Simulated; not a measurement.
# SeF, PBE0: a self-consistent calculation at fixed positions

Program: an electronic-structure code (development build), plane waves with its own PAW datasets. The system is an isolated atom, molecule or cluster in a periodic box.

## Input

Lengths are in Å, energies in eV and positions fractional. Keys for the starting density, mixing and convergence are left out.

```yaml
crystal:
  lattice:
    - [10.639346, 0.0, 0.0]
    - [0.0, 11.988047, 0.0]
    - [0.0, 0.0, 10.737897]
  atoms:
    - { symbol: Se, position: [0.512363823, 0.569634596, 0.49405611], spin: 1.0 }
    - { symbol: F, position: [0.487636177, 0.430365404, 0.50594389] }
kpoints:
  mp_grid: { grid: [1, 1, 1], shift: [0, 0, 0] }
magnetization:
  spin_polarized: true
scf:
  occupations: { method: gaussian, width: 0.1155 }
hamiltonian:
  pseudopotentials: { kind: paw }
  xc: pbe0
basis:
  ecutwfc: 420
```

## Result

- Free energy: -6276.0551 eV per cell, -3138.0275 eV per atom (its zero depends on the PAW datasets)
- Energy extrapolated to zero smearing: -6276.0551 eV per cell
- Valence electrons: 23
- k-points at the start of the run: 1
- Spin: collinear
- Total spin moment of the cell: about 1.0 μB

Electrons near each atom are the smooth valence density's integral over a sphere (radii in Å: Se 1.40, F 0.96). The spheres may overlap, only waves up to 11 Å⁻¹ are summed, and the values aren't ionic charges. The spin moments are the program's own, from other spheres that don't overlap.

| Atom | Electrons | Spin moment, μB |
|---|---|---|
| Se 1 | 15.28 | 0.16 |
| F 2 | 6.77 | 0.08 |

Long-wave Fourier components of the smooth valence density, as its integral over the cell times exp(-iG·r), in electrons:

| h k l | d, Å | Re | Im |
|---|---|---|---|
| 0 1 0 | 11.988 | -20.3 | 3.57 |
| 0 0 1 | 10.738 | -22.2 | -0.31 |
| 1 0 0 | 10.639 | -22.2 | 0.64 |
| 0 1 1 | 7.998 | 20.0 | -3.11 |
| 0 1 -1 | 7.998 | 19.3 | -3.65 |
| 1 1 0 | 7.957 | 18.9 | -3.95 |
| 1 -1 0 | 7.957 | 20.3 | 2.81 |
| 1 0 1 | 7.558 | 21.4 | -0.31 |
| 1 0 -1 | 7.558 | 21.5 | -0.91 |
| 1 1 1 | 6.393 | -18.6 | 3.46 |
| 1 1 -1 | 6.393 | -17.9 | 4.05 |
| 1 -1 1 | 6.393 | -19.3 | -2.90 |
| 1 -1 -1 | 6.393 | -20.0 | -2.43 |
| 0 2 0 | 5.994 | 13.3 | -5.87 |

This state isn't known to be the ground state.
